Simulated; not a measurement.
# Lu2Zn6, PBE: a self-consistent calculation at fixed positions

Program: an electronic-structure code (development build), plane waves with its own PAW datasets. The cell is a slab in vacuum. It was generated, and needn't be a real material.

## Input

Lengths are in Å, energies in eV and positions fractional. Keys for the starting density, mixing and convergence are left out.

```yaml
crystal:
  lattice:
    - [4.124245, 0.0, 0.0]
    - [0.025575, -5.89217, 0.0]
    - [0.0, 0.0, 21.55593838]
  atoms:
    - { symbol: Lu, position: [0.982977, 0.405949, 0.47285688] }
    - { symbol: Lu, position: [0.985854, 0.895693, 0.59149812] }
    - { symbol: Zn, position: [0.517086, 0.14911, 0.40067212] }
    - { symbol: Zn, position: [0.453899, 0.580725, 0.53184657] }
    - { symbol: Zn, position: [0.432996, 0.569956, 0.39432289] }
    - { symbol: Zn, position: [0.536692, 0.092219, 0.54084413] }
    - { symbol: Zn, position: [0.970758, 0.86967, 0.47185433] }
    - { symbol: Zn, position: [0.077877, 0.341473, 0.60567711] }
kpoints:
  mp_grid: { grid: [5, 3, 1], shift: [0.5, 0.5, 0.0] }
magnetization:
  spin_polarized: false
scf:
  occupations: { method: fermi_dirac }
  lower_state_search: "off"
hamiltonian:
  pseudopotentials: { kind: paw }
  xc: pbe
efield:
  axis: 3
  dipole_correction: true
basis:
  ecutwfc: 420
```

## Result

- Free energy: -49375.5136 eV per cell, -6171.9392 eV per atom (its zero depends on the PAW datasets)
- Energy extrapolated to zero smearing: -49375.4152 eV per cell
- Valence electrons: 122
- k-points at the start of the run: 8
- Spin: not polarised

Electrons near each atom are the smooth valence density's integral over a sphere (radii in Å: Lu 1.40, Zn 1.40). The spheres may overlap, only waves up to 11 Å⁻¹ are summed, and the values aren't ionic charges.

| Atom | Electrons |
|---|---|
| Lu 1 | 23.04 |
| Lu 2 | 23.02 |
| Zn 3 | 11.03 |
| Zn 4 | 11.42 |
| Zn 5 | 11.10 |
| Zn 6 | 11.46 |
| Zn 7 | 11.30 |
| Zn 8 | 11.17 |

Long-wave Fourier components of the smooth valence density, as its integral over the cell times exp(-iG·r), in electrons:

| h k l | d, Å | Re | Im |
|---|---|---|---|
| 0 0 1 | 21.556 | -108 | 5.59 |
| 0 0 2 | 10.778 | 73.5 | -9.13 |
| 0 0 3 | 7.185 | -31.1 | 9.36 |
| 0 1 0 | 5.892 | -3.16 | -4.91 |
| 0 1 1 | 5.684 | -0.33 | 14.6 |
| 0 1 -1 | 5.684 | 7.87 | -6.12 |
| 0 0 4 | 5.389 | -3.65 | -6.12 |
| 0 1 2 | 5.170 | 1.89 | -20.3 |
| 0 1 -2 | 5.170 | -13.1 | 14.9 |
| 0 1 3 | 4.556 | -0.88 | 21.0 |
| 0 1 -3 | 4.556 | 18.0 | -18.5 |
| 0 0 5 | 4.311 | 21.2 | 0.25 |
| 1 0 0 | 4.124 | 20.5 | -2.40 |
| 1 0 1 | 4.051 | -18.4 | 18.7 |

This state isn't known to be the ground state.
